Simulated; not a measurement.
# Cu2Yb2As4, PBE: a self-consistent calculation at fixed positions

Program: an electronic-structure code (development build), plane waves with its own PAW datasets. The cell is strained, with displaced atoms. It was generated, and needn't be a real material.

## Input

Lengths are in Å, energies in eV and positions fractional. Keys for the starting density, mixing and convergence are left out.

```yaml
crystal:
  lattice:
    - [3.901212, -0.003211, 0.060834]
    - [-0.003211, 3.808245, 0.057559]
    - [0.154269, 0.145966, 9.958394]
  atoms:
    - { symbol: Cu, position: [0.767207, 0.192343, 0.488867] }
    - { symbol: Cu, position: [0.332765, 0.724762, 0.481733] }
    - { symbol: Yb, position: [0.288393, 0.226825, 0.235414] }
    - { symbol: Yb, position: [0.74732, 0.776961, 0.766377] }
    - { symbol: As, position: [0.804342, 0.241518, 0.999459] }
    - { symbol: As, position: [0.194639, 0.686683, 0.002848] }
    - { symbol: As, position: [0.741956, 0.731013, 0.338068] }
    - { symbol: As, position: [0.245334, 0.229696, 0.666745] }
kpoints:
  mp_grid: { grid: [5, 5, 2], shift: [0.5, 0.0, 0.0] }
magnetization:
  spin_polarized: false
scf:
  occupations: { method: fermi_dirac }
  lower_state_search: "off"
hamiltonian:
  pseudopotentials: { kind: paw }
  xc: pbe
basis:
  ecutwfc: 420
```

## Result

- Free energy: -60269.1946 eV per cell, -7533.6493 eV per atom (its zero depends on the PAW datasets)
- Energy extrapolated to zero smearing: -60269.0526 eV per cell
- Valence electrons: 146
- k-points at the start of the run: 26
- Spin: not polarised

Electrons near each atom are the smooth valence density's integral over a sphere (radii in Å: Cu 1.40, Yb 1.40, As 1.40). The spheres may overlap, only waves up to 11 Å⁻¹ are summed, and the values aren't ionic charges.

| Atom | Electrons |
|---|---|
| Cu 1 | 18.73 |
| Cu 2 | 18.88 |
| Yb 3 | 22.15 |
| Yb 4 | 22.12 |
| As 5 | 14.22 |
| As 6 | 14.23 |
| As 7 | 14.55 |
| As 8 | 14.22 |

Long-wave Fourier components of the smooth valence density, as its integral over the cell times exp(-iG·r), in electrons:

| h k l | d, Å | Re | Im |
|---|---|---|---|
| 0 0 1 | 9.951 | -18.3 | -3.41 |
| 0 0 2 | 4.976 | 6.73 | 6.71 |
| 1 0 0 | 3.900 | -3.48 | 2.58 |
| 0 1 0 | 3.807 | 5.24 | -0.11 |
| 1 0 1 | 3.670 | -3.56 | 3.49 |
| 1 0 -1 | 3.593 | 30.2 | -7.55 |
| 0 1 1 | 3.592 | -21.7 | 1.10 |
| 0 1 -1 | 3.521 | 9.01 | -4.46 |
| 0 0 3 | 3.317 | 3.53 | -9.60 |
| 1 0 2 | 3.117 | -18.4 | 0.64 |
| 0 1 2 | 3.068 | -30.9 | -1.34 |
| 1 0 -2 | 3.024 | 29.1 | 3.84 |
| 0 1 -2 | 2.981 | 19.1 | 2.08 |
| 1 -1 0 | 2.727 | 6.88 | 14.6 |

This state isn't known to be the ground state.
